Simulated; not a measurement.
# InTlS2, r2SCAN: a self-consistent calculation at fixed positions

Program: an electronic-structure code (development build), plane waves with its own PAW datasets. The cell is strained, with displaced atoms. It was generated, and needn't be a real material.

## Input

Lengths are in Å, energies in eV and positions fractional. Keys for the starting density, mixing and convergence are left out.

```yaml
crystal:
  lattice:
    - [0.080298, -2.054153, 3.417839]
    - [0.974605, -1.678276, -3.319243]
    - [7.577674, -0.272198, 0.025796]
  atoms:
    - { symbol: In, position: [0.638577, 0.072944, 0.527306] }
    - { symbol: Tl, position: [0.069315, 0.078508, 0.987577] }
    - { symbol: S, position: [0.741346, 0.596226, 0.657156] }
    - { symbol: S, position: [0.224252, 0.497725, 0.272549] }
kpoints:
  mp_grid: { grid: [5, 6, 3], shift: [0.5, 0.5, 0.0] }
magnetization:
  spin_polarized: false
scf:
  occupations: { method: fermi_dirac }
  lower_state_search: "off"
hamiltonian:
  pseudopotentials: { kind: paw }
  xc: r2scan
basis:
  ecutwfc: 500
```

## Result

- Free energy: -18882.6001 eV per cell, -4720.6500 eV per atom (its zero depends on the PAW datasets)
- Energy extrapolated to zero smearing: -18882.5999 eV per cell
- Valence electrons: 38
- k-points at the start of the run: 45
- Spin: not polarised

Electrons near each atom are the smooth valence density's integral over a sphere (radii in Å: In 1.40, Tl 1.40, S 1.32). The spheres may overlap, only waves up to 11 Å⁻¹ are summed, and the values aren't ionic charges.

| Atom | Electrons |
|---|---|
| In 1 | 11.81 |
| Tl 2 | 11.21 |
| S 3 | 5.73 |
| S 4 | 5.32 |

Long-wave Fourier components of the smooth valence density, as the integral over the cell of the density times exp(-iG·r), in electrons:

| h k l | d, Å | Re | Im |
|---|---|---|---|
| 0 0 1 | 7.141 | -3.58 | 1.91 |
| 0 0 2 | 3.570 | 11.4 | -3.69 |
| 1 -1 0 | 3.364 | 1.77 | 4.35 |
| 1 0 0 | 3.352 | 2.14 | 3.06 |
| 1 0 1 | 3.319 | 5.65 | -11.6 |
| 0 1 1 | 3.288 | 0.78 | 1.62 |
| 1 -1 -1 | 3.230 | 9.26 | -3.19 |
| 0 1 0 | 3.118 | 8.10 | -5.27 |
| 1 -1 1 | 2.885 | 15.9 | -0.62 |
| 0 1 2 | 2.871 | 15.7 | -6.66 |
| 1 0 -1 | 2.812 | 15.4 | -8.23 |
| 1 0 2 | 2.755 | 6.10 | 6.40 |
| 1 -1 -2 | 2.649 | 1.22 | -0.16 |
| 0 1 -1 | 2.561 | 0.76 | -2.47 |

This state isn't known to be the ground state.
